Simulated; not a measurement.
# NClNa3, PBE: a self-consistent calculation at fixed positions

Program: an electronic-structure code (development build), plane waves with its own PAW datasets. The cell is a known structure type with other elements put in, then strained and with its atoms displaced. It was generated, and needn't be a real material.

## Input

Lengths are in Å, energies in eV and positions fractional. Keys for the starting density, mixing and convergence are left out.

```yaml
crystal:
  lattice:
    - [4.541079, -0.038283, 0.138541]
    - [-0.038283, 4.593512, -0.005452]
    - [0.138541, -0.005452, 4.613007]
  atoms:
    - { symbol: "N", position: [0.953469, 0.965386, 0.033568] }
    - { symbol: Cl, position: [0.482157, 0.500358, 0.477532] }
    - { symbol: Na, position: [0.452236, 0.041675, 0.046029] }
    - { symbol: Na, position: [0.046972, 0.472076, 0.03553] }
    - { symbol: Na, position: [0.023553, 0.098684, 0.500821] }
kpoints:
  mp_grid: { grid: [4, 4, 4], shift: [0.5, 0.0, 0.5] }
magnetization:
  spin_polarized: false
scf:
  occupations: { method: fermi_dirac }
  lower_state_search: "off"
hamiltonian:
  pseudopotentials: { kind: paw }
  xc: pbe
basis:
  ecutwfc: 420
```

## Result

- Free energy: -5923.8377 eV per cell, -1184.7675 eV per atom (its zero depends on the PAW datasets)
- Energy extrapolated to zero smearing: -5923.7395 eV per cell
- Valence electrons: 39
- k-points at the start of the run: 32
- Spin: not polarised

Electrons near each atom are the smooth valence density's integral over a sphere (radii in Å: N 1.02, Cl 1.28, Na 1.40). The spheres may overlap, only waves up to 11 Å⁻¹ are summed, and the values aren't ionic charges.

| Atom | Electrons |
|---|---|
| N 1 | 4.55 |
| Cl 2 | 6.20 |
| Na 3 | 8.44 |
| Na 4 | 8.41 |
| Na 5 | 8.39 |

Long-wave Fourier components of the smooth valence density, as its integral over the cell times exp(-iG·r), in electrons:

| h k l | d, Å | Re | Im |
|---|---|---|---|
| 0 0 1 | 4.607 | 6.31 | -5.55 |
| 0 1 0 | 4.593 | 5.20 | -6.73 |
| 1 0 0 | 4.534 | 6.64 | -4.86 |
| 1 0 1 | 3.334 | 0.01 | -1.10 |
| 0 1 -1 | 3.255 | 2.31 | 2.48 |
| 1 -1 0 | 3.254 | 1.89 | 3.31 |
| 0 1 1 | 3.250 | 1.10 | 1.33 |
| 1 1 0 | 3.200 | -1.59 | -1.94 |
| 1 0 -1 | 3.138 | 1.42 | -1.63 |
| 1 -1 1 | 2.715 | -16.6 | -1.69 |
| 1 1 1 | 2.681 | -16.6 | 8.23 |
| 1 -1 -1 | 2.604 | -15.7 | -5.13 |
| 1 1 -1 | 2.579 | -17.1 | 3.62 |
| 0 0 2 | 2.303 | 20.3 | -6.26 |

This state isn't known to be the ground state.
